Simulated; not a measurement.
# Ca2Zn2Rb2, a composed functional: a self-consistent calculation at fixed positions

Program: an electronic-structure code (development build), plane waves with its own PAW datasets. The cell is a known structure type with other elements put in, at an estimated volume. It was generated, and needn't be a real material.

## Input

Lengths are in Å, energies in eV and positions fractional. Keys for the starting density, mixing and convergence are left out.

```yaml
crystal:
  lattice:
    - [5.085294, 0.0, 0.0]
    - [-2.542647, 4.403996, 0.0]
    - [0.0, 0.0, 8.333109]
  atoms:
    - { symbol: Ca, position: [0.0, 0.0, 0.247] }
    - { symbol: Ca, position: [0.0, 0.0, 0.747] }
    - { symbol: Zn, position: [0.3333, 0.6667, 0.0518] }
    - { symbol: Zn, position: [0.6666, 0.3333, 0.5518] }
    - { symbol: Rb, position: [0.3333, 0.6667, 0.467] }
    - { symbol: Rb, position: [0.6666, 0.3333, 0.967] }
kpoints:
  mp_grid: { grid: [3, 3, 1], shift: [0, 0, 0] }
magnetization:
  spin_polarized: false
scf:
  occupations: { method: fermi_dirac }
hamiltonian:
  pseudopotentials: { kind: paw }
  xc:
    exchange: pbe
    correlation: pbe
    exx: { coeff: 0.272, omega: 0.152 }
basis:
  ecutwfc: 420
```

## Result

The hybrid ran on the mesh above. Its free energy and density were then corrected to a 4×4×2 mesh, by adding the change that a PBE run showed between the two meshes.

- Free energy: -16810.1829 eV per cell, -2801.6971 eV per atom (its zero depends on the PAW datasets)
- Valence electrons: 62
- k-points at the start of the run: 4
- Spin: not polarised

Electrons near each atom are the smooth valence density's integral over a sphere (radii in Å: Ca 1.40, Zn 1.40, Rb 1.40). The spheres may overlap, only waves up to 11 Å⁻¹ are summed, and the values aren't ionic charges.

| Atom | Electrons |
|---|---|
| Ca 1 | 8.30 |
| Ca 2 | 8.30 |
| Zn 3 | 11.06 |
| Zn 4 | 11.06 |
| Rb 5 | 7.58 |
| Rb 6 | 7.58 |

Long-wave Fourier components of the smooth valence density, as its integral over the cell times exp(-iG·r), in electrons:

| h k l | d, Å | Re | Im |
|---|---|---|---|
| 0 1 0 | 4.404 | -1.71 | 0.00 |
| 1 0 0 | 4.404 | -1.72 | -0.01 |
| 1 -1 0 | 4.404 | -1.72 | -0.01 |
| 0 0 2 | 4.167 | 12.3 | -7.95 |
| 0 1 1 | 3.894 | 7.20 | 6.53 |
| 0 1 -1 | 3.894 | -7.20 | 6.53 |
| 1 0 1 | 3.894 | -7.20 | -6.54 |
| 1 0 -1 | 3.894 | 7.20 | -6.53 |
| 1 -1 1 | 3.894 | 7.20 | 6.54 |
| 1 -1 -1 | 3.894 | -7.20 | 6.53 |
| 0 1 2 | 3.027 | -21.5 | 2.98 |
| 0 1 -2 | 3.027 | -21.5 | -2.98 |
| 1 0 2 | 3.027 | -21.5 | 2.98 |
| 1 0 -2 | 3.027 | -21.5 | -2.98 |

This state isn't known to be the ground state.
